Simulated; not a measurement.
# HK3F6, a composed functional: a self-consistent calculation at fixed positions

Program: an electronic-structure code (development build), plane waves with its own PAW datasets. The cell is a known structure type with other elements put in, then strained and with its atoms displaced. It was generated, and needn't be a real material.

## Input

Lengths are in Å, energies in eV and positions fractional. Keys for the starting density, mixing and convergence are left out.

```yaml
crystal:
  lattice:
    - [-0.022005, 4.339121, 4.155944]
    - [4.299778, -0.048135, 4.182074]
    - [4.306358, 4.371831, -0.054714]
  atoms:
    - { symbol: H, position: [0.004472, 0.992168, 0.008876] }
    - { symbol: K, position: [0.255523, 0.243407, 0.249595] }
    - { symbol: K, position: [0.737706, 0.745406, 0.748162] }
    - { symbol: K, position: [0.515083, 0.492104, 0.500076] }
    - { symbol: F, position: [0.800168, 0.195334, 0.203846] }
    - { symbol: F, position: [0.214758, 0.794875, 0.194874] }
    - { symbol: F, position: [0.210652, 0.788017, 0.790508] }
    - { symbol: F, position: [0.79613, 0.226217, 0.791552] }
    - { symbol: F, position: [0.217578, 0.201898, 0.784056] }
    - { symbol: F, position: [0.805553, 0.79177, 0.208495] }
kpoints:
  mp_grid: { grid: [4, 4, 4], shift: [0.5, 0.5, 0.0] }
magnetization:
  spin_polarized: false
scf:
  occupations: { method: fermi_dirac, width: 0.0363 }
  lower_state_search: "off"
hamiltonian:
  pseudopotentials: { kind: paw }
  xc: { exchange: { pbe: 0.35, slater: 0.65 }, correlation: pbe }
basis:
  ecutwfc: 420
```

## Result

- Free energy: -9263.1794 eV per cell, -926.3179 eV per atom (its zero depends on the PAW datasets)
- Energy extrapolated to zero smearing: -9263.1183 eV per cell
- Valence electrons: 70
- k-points at the start of the run: 32
- Spin: not polarised

Electrons near each atom are the smooth valence density's integral over a sphere (radii in Å: H 0.66, K 1.40, F 0.96). The spheres may overlap, only waves up to 11 Å⁻¹ are summed, and the values aren't ionic charges.

| Atom | Electrons |
|---|---|
| H 1 | 0.30 |
| K 2 | 7.78 |
| K 3 | 7.78 |
| K 4 | 7.93 |
| F 5 | 6.52 |
| F 6 | 6.52 |
| F 7 | 6.51 |
| F 8 | 6.52 |
| F 9 | 6.51 |
| F 10 | 6.52 |

Long-wave Fourier components of the smooth valence density, as its integral over the cell times exp(-iG·r), in electrons:

| h k l | d, Å | Re | Im |
|---|---|---|---|
| 0 0 1 | 4.996 | 4.00 | 0.29 |
| 0 1 0 | 4.984 | 3.85 | -0.22 |
| 1 0 0 | 4.944 | 3.32 | 0.13 |
| 1 1 1 | 4.911 | 6.49 | 0.12 |
| 1 0 1 | 4.379 | 8.60 | -1.96 |
| 0 1 1 | 4.314 | 8.61 | -0.73 |
| 1 1 0 | 4.196 | 8.58 | -1.47 |
| 1 -1 0 | 3.079 | 7.71 | -1.46 |
| 1 1 2 | 3.068 | 8.57 | 0.03 |
| 0 1 -1 | 3.058 | 7.74 | 2.05 |
| 1 0 -1 | 3.018 | 7.70 | 0.23 |
| 2 1 1 | 3.001 | 8.31 | 1.90 |
| 1 2 1 | 2.998 | 8.06 | -1.04 |
| 1 -1 1 | 2.641 | -6.34 | -0.27 |

This state isn't known to be the ground state.
